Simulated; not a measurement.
# La6Au2, a composed functional: a self-consistent calculation at fixed positions

Program: an electronic-structure code (development build), plane waves with its own PAW datasets. The cell is a known structure type with other elements put in, at an estimated volume. It was generated, and needn't be a real material.

## Input

Lengths are in Å, energies in eV and positions fractional. Keys for the starting density, mixing and convergence are left out.

```yaml
crystal:
  lattice:
    - [6.296224, 0.0, 0.0]
    - [0.0, 6.296224, 0.0]
    - [0.0, 0.0, 6.296224]
  atoms:
    - { symbol: La, position: [0.25, 0.0, 0.5] }
    - { symbol: La, position: [0.5, 0.75, 0.0] }
    - { symbol: La, position: [0.75, 0.0, 0.5] }
    - { symbol: La, position: [0.5, 0.25, 0.0] }
    - { symbol: La, position: [0.0, 0.5, 0.75] }
    - { symbol: La, position: [0.0, 0.5, 0.25] }
    - { symbol: Au, position: [0.0, 0.0, 0.0] }
    - { symbol: Au, position: [0.5, 0.5, 0.5] }
kpoints:
  mp_grid: { grid: [2, 2, 2], shift: [0, 0, 0] }
magnetization:
  spin_polarized: false
scf:
  occupations: { method: cold, width: 0.1109 }
hamiltonian:
  pseudopotentials: { kind: paw }
  xc:
    exchange: pbe
    correlation: pbe
    exx: { coeff: 0.133, omega: 0.185 }
basis:
  ecutwfc: 420
```

## Result

The hybrid ran on the mesh above. Its free energy and density were then corrected to a 3×3×3 mesh, by adding the change that a PBE run showed between the two meshes.

- Free energy: -63818.0534 eV per cell, -7977.2567 eV per atom (its zero depends on the PAW datasets)
- Valence electrons: 104
- k-points at the start of the run: 4
- Spin: not polarised

Electrons near each atom are the smooth valence density's integral over a sphere (radii in Å: La 1.40, Au 1.40). The spheres may overlap, only waves up to 11 Å⁻¹ are summed, and the values aren't ionic charges.

| Atom | Electrons |
|---|---|
| La 1 | 8.30 |
| La 2 | 8.30 |
| La 3 | 8.30 |
| La 4 | 8.30 |
| La 5 | 8.30 |
| La 6 | 8.30 |
| Au 7 | 17.75 |
| Au 8 | 17.75 |

Long-wave Fourier components of the smooth valence density, as its integral over the cell times exp(-iG·r), in electrons:

| h k l | d, Å | Re | Im |
|---|---|---|---|
| 0 1 1 | 4.452 | 17.0 | 0.00 |
| 0 1 -1 | 4.452 | 17.0 | 0.00 |
| 1 0 1 | 4.452 | 17.0 | 0.00 |
| 1 0 -1 | 4.452 | 17.0 | 0.00 |
| 1 1 0 | 4.452 | 17.0 | 0.00 |
| 1 -1 0 | 4.452 | 17.0 | 0.00 |
| 0 0 2 | 3.148 | 33.7 | 0.00 |
| 0 2 0 | 3.148 | 33.7 | 0.00 |
| 2 0 0 | 3.148 | 33.7 | 0.00 |
| 0 1 2 | 2.816 | 13.9 | 0.00 |
| 0 1 -2 | 2.816 | 13.9 | 0.00 |
| 0 2 1 | 2.816 | -13.9 | 0.00 |
| 0 2 -1 | 2.816 | -13.9 | 0.00 |
| 1 0 2 | 2.816 | -13.9 | 0.00 |

This state isn't known to be the ground state.
